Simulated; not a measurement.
# Ce2N2, PBE: a self-consistent calculation at fixed positions

Program: an electronic-structure code (development build), plane waves with its own PAW datasets. The cell matches entry 9008612 of the Crystallography Open Database, at 0.965 times its volume per atom.

## Input

Lengths are in Å, energies in eV and positions fractional. Keys for the starting density, mixing and convergence are left out.

```yaml
crystal:
  lattice:
    - [0.0, 2.47561236, 2.47561236]
    - [4.95122472, 0.0, 4.95122472]
    - [2.47561236, 2.47561236, 0.0]
  atoms:
    - { symbol: Ce, position: [0.0, 0.0, 0.0] }
    - { symbol: Ce, position: [0.0, 0.5, 0.0] }
    - { symbol: "N", position: [0.5, 0.25, 0.5] }
    - { symbol: "N", position: [0.5, 0.75, 0.5] }
kpoints:
  mp_grid: { grid: [6, 3, 6], shift: [0.0, 0.0, 0.0] }
magnetization:
  spin_polarized: true
scf:
  occupations: { method: fermi_dirac }
hamiltonian:
  pseudopotentials: { kind: paw }
  xc: pbe
basis:
  ecutwfc: 420
```

## Result

- Free energy: -13925.0474 eV per cell, -3481.2619 eV per atom (its zero depends on the PAW datasets)
- Energy extrapolated to zero smearing: -13924.9796 eV per cell
- Valence electrons: 34
- k-points at the start of the run: 56 (the crystal's symmetry wasn't imposed)
- Spin: collinear, with every site's spin moment under 0.01 μB

Electrons near each atom are the smooth valence density's integral over a sphere (radii in Å: Ce 1.40, N 1.02). The spheres may overlap, only waves up to 11 Å⁻¹ are summed, and the values aren't ionic charges.

| Atom | Electrons |
|---|---|
| Ce 1 | 9.53 |
| Ce 2 | 9.53 |
| N 3 | 4.85 |
| N 4 | 4.85 |

Long-wave Fourier components of the smooth valence density, as its integral over the cell times exp(-iG·r), in electrons:

| h k l | d, Å | Re | Im |
|---|---|---|---|
| 0 0 1 | 2.859 | 1.70 | 0.00 |
| 0 2 0 | 2.859 | 1.70 | 0.00 |
| 1 0 0 | 2.859 | 1.70 | 0.00 |
| 1 2 1 | 2.859 | 1.70 | 0.00 |
| 0 2 1 | 2.476 | 11.8 | 0.00 |
| 1 0 1 | 2.476 | 11.8 | 0.00 |
| 1 2 0 | 2.476 | 11.8 | 0.00 |
| 1 4 1 | 1.750 | 4.23 | 0.00 |
| 2 2 1 | 1.750 | 4.23 | 0.00 |
| 0 2 -1 | 1.750 | 4.23 | 0.00 |
| 1 0 -1 | 1.750 | 4.23 | 0.00 |
| 1 2 2 | 1.750 | 4.23 | 0.00 |
| 1 -2 0 | 1.750 | 4.23 | 0.00 |
| 0 2 2 | 1.493 | -2.42 | 0.00 |

This state isn't known to be the ground state. An open f shell has many self-consistent states, and a run often ends in a higher one.
